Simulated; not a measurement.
# CF6Rb2, r2SCAN0: a self-consistent calculation at fixed positions

Program: an electronic-structure code (development build), plane waves with its own PAW datasets. The cell is a known structure type with other elements put in, at an estimated volume. It was generated, and needn't be a real material.

## Input

Lengths are in Å, energies in eV and positions fractional. Keys for the starting density, mixing and convergence are left out.

```yaml
crystal:
  lattice:
    - [2.943874, 5.098936, 0.0]
    - [-2.943874, 5.098936, 0.0]
    - [0.0, 0.0, 4.635155]
  atoms:
    - { symbol: C, position: [0.0, 0.0, 0.0] }
    - { symbol: F, position: [0.3151, 0.8425, 0.2231] }
    - { symbol: F, position: [0.8424, 0.3151, 0.2231] }
    - { symbol: F, position: [0.8425, 0.8424, 0.2231] }
    - { symbol: F, position: [0.1576, 0.1575, 0.7769] }
    - { symbol: F, position: [0.1575, 0.6849, 0.7769] }
    - { symbol: F, position: [0.6849, 0.1576, 0.7769] }
    - { symbol: Rb, position: [0.3333, 0.3334, 0.2971] }
    - { symbol: Rb, position: [0.6667, 0.6666, 0.7029] }
kpoints:
  mp_grid: { grid: [2, 2, 3], shift: [0, 0, 0] }
magnetization:
  spin_polarized: false
scf:
  occupations: { method: fermi_dirac, width: 0.0779 }
hamiltonian:
  pseudopotentials: { kind: paw }
  xc: r2scan0
basis:
  ecutwfc: 500
```

## Result

The hybrid ran on the mesh above. Its free energy and density were then corrected to a 4×4×4 mesh, by adding the change that an r2SCAN run showed between the two meshes.

- Free energy: -11656.7076 eV per cell, -1295.1897 eV per atom (its zero depends on the PAW datasets)
- Valence electrons: 64
- k-points at the start of the run: 6
- Spin: not polarised

Electrons near each atom are the smooth valence density's integral over a sphere (radii in Å: C 1.06, F 0.96, Rb 1.40). The spheres may overlap, only waves up to 11 Å⁻¹ are summed, and the values aren't ionic charges.

| Atom | Electrons |
|---|---|
| C 1 | 2.72 |
| F 2 | 6.59 |
| F 3 | 6.59 |
| F 4 | 6.59 |
| F 5 | 6.59 |
| F 6 | 6.59 |
| F 7 | 6.59 |
| Rb 8 | 7.46 |
| Rb 9 | 7.46 |

Long-wave Fourier components of the smooth valence density, as its integral over the cell times exp(-iG·r), in electrons:

| h k l | d, Å | Re | Im |
|---|---|---|---|
| 0 1 0 | 5.099 | 5.39 | 0.00 |
| 1 0 0 | 5.099 | 5.39 | 0.00 |
| 1 1 0 | 5.099 | 5.39 | 0.00 |
| 0 0 1 | 4.635 | 5.48 | 0.00 |
| 0 1 1 | 3.430 | 5.25 | 0.00 |
| 0 1 -1 | 3.430 | 4.23 | 0.00 |
| 1 0 1 | 3.430 | 5.24 | 0.00 |
| 1 0 -1 | 3.430 | 4.22 | 0.00 |
| 1 1 1 | 3.430 | 4.22 | 0.00 |
| 1 1 -1 | 3.430 | 5.24 | 0.00 |
| 1 -1 0 | 2.944 | -0.72 | -0.01 |
| 1 2 0 | 2.944 | -0.72 | -0.01 |
| 2 1 0 | 2.944 | -0.72 | 0.01 |
| 0 2 0 | 2.550 | -16.5 | 0.00 |

This state isn't known to be the ground state.
